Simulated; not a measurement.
# S8Tl6Ge2, r2SCAN: a self-consistent calculation at fixed positions

Program: an electronic-structure code (development build), plane waves with its own PAW datasets. The cell is a known structure type with other elements put in, then strained and with its atoms displaced. It was generated, and needn't be a real material.

## Input

Lengths are in Å, energies in eV and positions fractional. Keys for the starting density, mixing and convergence are left out.

```yaml
crystal:
  lattice:
    - [6.121591, 0.071161, 0.042667]
    - [-1.422281, 5.80741, -0.040767]
    - [-1.616873, -1.388345, 11.292673]
  atoms:
    - { symbol: S, position: [0.514806, 0.062339, 0.036902] }
    - { symbol: Tl, position: [0.041923, 0.954264, 0.474709] }
    - { symbol: Ge, position: [0.820462, 0.295561, 0.742592] }
    - { symbol: S, position: [0.002834, 0.473437, 0.576876] }
    - { symbol: Tl, position: [0.532932, 0.529487, 0.973852] }
    - { symbol: Tl, position: [0.459454, 0.538537, 0.48675] }
    - { symbol: S, position: [0.048652, 0.196286, 0.264203] }
    - { symbol: S, position: [0.843109, 0.936636, 0.730941] }
    - { symbol: Tl, position: [0.987803, 0.983193, 0.993368] }
    - { symbol: Ge, position: [0.718228, 0.2077, 0.271165] }
    - { symbol: S, position: [0.521997, 0.036337, 0.410076] }
    - { symbol: S, position: [0.007593, 0.437427, 0.906425] }
    - { symbol: S, position: [0.734136, 0.558332, 0.258358] }
    - { symbol: Tl, position: [0.237709, 0.643777, 0.190319] }
    - { symbol: S, position: [0.426693, 0.246073, 0.736661] }
    - { symbol: Tl, position: [0.322, 0.802178, 0.759383] }
kpoints:
  mp_grid: { grid: [3, 3, 2], shift: [0.0, 0.0, 0.0] }
magnetization:
  spin_polarized: false
scf:
  occupations: { method: fermi_dirac }
  lower_state_search: "off"
hamiltonian:
  pseudopotentials: { kind: paw }
  xc: r2scan
basis:
  ecutwfc: 500
```

## Result

- Free energy: -84607.9574 eV per cell, -5287.9973 eV per atom (its zero depends on the PAW datasets)
- Energy extrapolated to zero smearing: -84607.8426 eV per cell
- Valence electrons: 154
- k-points at the start of the run: 10
- Spin: not polarised

Electrons near each atom are the smooth valence density's integral over a sphere (radii in Å: S 1.32, Tl 1.40, Ge 1.40). The spheres may overlap, only waves up to 11 Å⁻¹ are summed, and the values aren't ionic charges.

| Atom | Electrons |
|---|---|
| S 1 | 5.10 |
| Tl 2 | 11.16 |
| Ge 3 | 13.32 |
| S 4 | 5.14 |
| Tl 5 | 11.20 |
| Tl 6 | 11.14 |
| S 7 | 5.48 |
| S 8 | 5.33 |
| Tl 9 | 11.17 |
| Ge 10 | 13.41 |
| S 11 | 5.23 |
| S 12 | 5.46 |
| S 13 | 5.40 |
| Tl 14 | 11.17 |
| S 15 | 5.24 |
| Tl 16 | 11.18 |

Long-wave Fourier components of the smooth valence density, as its integral over the cell times exp(-iG·r), in electrons:

| h k l | d, Å | Re | Im |
|---|---|---|---|
| 0 0 1 | 11.296 | 1.31 | 1.89 |
| 1 0 0 | 5.886 | 1.74 | 6.66 |
| 0 1 0 | 5.777 | -1.73 | -7.96 |
| 0 0 2 | 5.648 | -9.12 | 7.54 |
| 1 0 -1 | 5.601 | -2.35 | -1.95 |
| 0 1 -1 | 5.428 | -0.16 | 2.07 |
| 1 0 1 | 4.907 | 0.82 | 4.04 |
| 0 1 1 | 4.900 | -2.73 | 2.01 |
| 1 -1 0 | 4.736 | -11.1 | 7.30 |
| 1 0 -2 | 4.448 | 4.41 | -8.11 |
| 1 -1 -1 | 4.409 | -1.14 | 3.60 |
| 1 -1 1 | 4.327 | 1.68 | -0.44 |
| 0 1 -2 | 4.319 | -3.46 | 11.5 |
| 0 1 2 | 3.807 | 6.51 | 20.5 |

This state isn't known to be the ground state.
